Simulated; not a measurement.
# MnO3La, LDA: a self-consistent calculation at fixed positions

Program: an electronic-structure code (development build), plane waves with its own PAW datasets. The cell is a known structure type with other elements put in, at an estimated volume. It was generated, and needn't be a real material.

## Input

Lengths are in Å, energies in eV and positions fractional. Keys for the starting density, mixing and convergence are left out.

```yaml
crystal:
  lattice:
    - [4.03051222, 0.0, 0.0]
    - [0.0, 4.03051222, 0.0]
    - [0.0, 0.0, 4.03051222]
  atoms:
    - { symbol: Mn, position: [0.0, 0.0, 0.0], spin: 4.0 }
    - { symbol: O, position: [0.5, 0.0, 0.0] }
    - { symbol: O, position: [0.0, 0.5, 0.0] }
    - { symbol: O, position: [0.0, 0.0, 0.5] }
    - { symbol: La, position: [0.5, 0.5, 0.5] }
kpoints:
  mp_grid: { grid: [5, 5, 5], shift: [0.5, 0.5, 0.5] }
magnetization:
  spin_polarized: true
scf:
  occupations: { method: gaussian, width: 0.0215 }
hamiltonian:
  pseudopotentials: { kind: paw }
  xc: lda
basis:
  ecutwfc: 420
```

## Result

- Free energy: -11588.0738 eV per cell, -2317.6148 eV per atom (its zero depends on the PAW datasets)
- Energy extrapolated to zero smearing: -11588.0734 eV per cell
- Valence electrons: 44
- k-points at the start of the run: 10
- Spin: collinear
- Total spin moment of the cell: about 4.0 μB

Electrons near each atom are the smooth valence density's integral over a sphere (radii in Å: Mn 1.40, O 0.95, La 1.40). The spheres may overlap, only waves up to 11 Å⁻¹ are summed, and the values aren't ionic charges. The spin moments are the program's own, from other spheres that don't overlap.

| Atom | Electrons | Spin moment, μB |
|---|---|---|
| Mn 1 | 14.98 | 3.26 |
| O 2 | 5.61 | 0.06 |
| O 3 | 5.61 | 0.06 |
| O 4 | 5.61 | 0.06 |
| La 5 | 8.00 | 0.03 |

Long-wave Fourier components of the smooth valence density, as its integral over the cell times exp(-iG·r), in electrons:

| h k l | d, Å | Re | Im |
|---|---|---|---|
| 0 0 1 | 4.030 | 11.1 | 0.00 |
| 0 1 0 | 4.030 | 11.1 | 0.00 |
| 1 0 0 | 4.030 | 11.1 | 0.00 |
| 0 1 1 | 2.850 | 9.24 | 0.00 |
| 0 1 -1 | 2.850 | 9.24 | 0.00 |
| 1 0 1 | 2.850 | 9.24 | 0.00 |
| 1 0 -1 | 2.850 | 9.24 | 0.00 |
| 1 1 0 | 2.850 | 9.24 | 0.00 |
| 1 -1 0 | 2.850 | 9.24 | 0.00 |
| 1 1 1 | 2.327 | -4.58 | 0.00 |
| 1 1 -1 | 2.327 | -4.58 | 0.00 |
| 1 -1 1 | 2.327 | -4.58 | 0.00 |
| 1 -1 -1 | 2.327 | -4.58 | 0.00 |
| 0 0 2 | 2.015 | 18.0 | 0.00 |

This state isn't known to be the ground state.
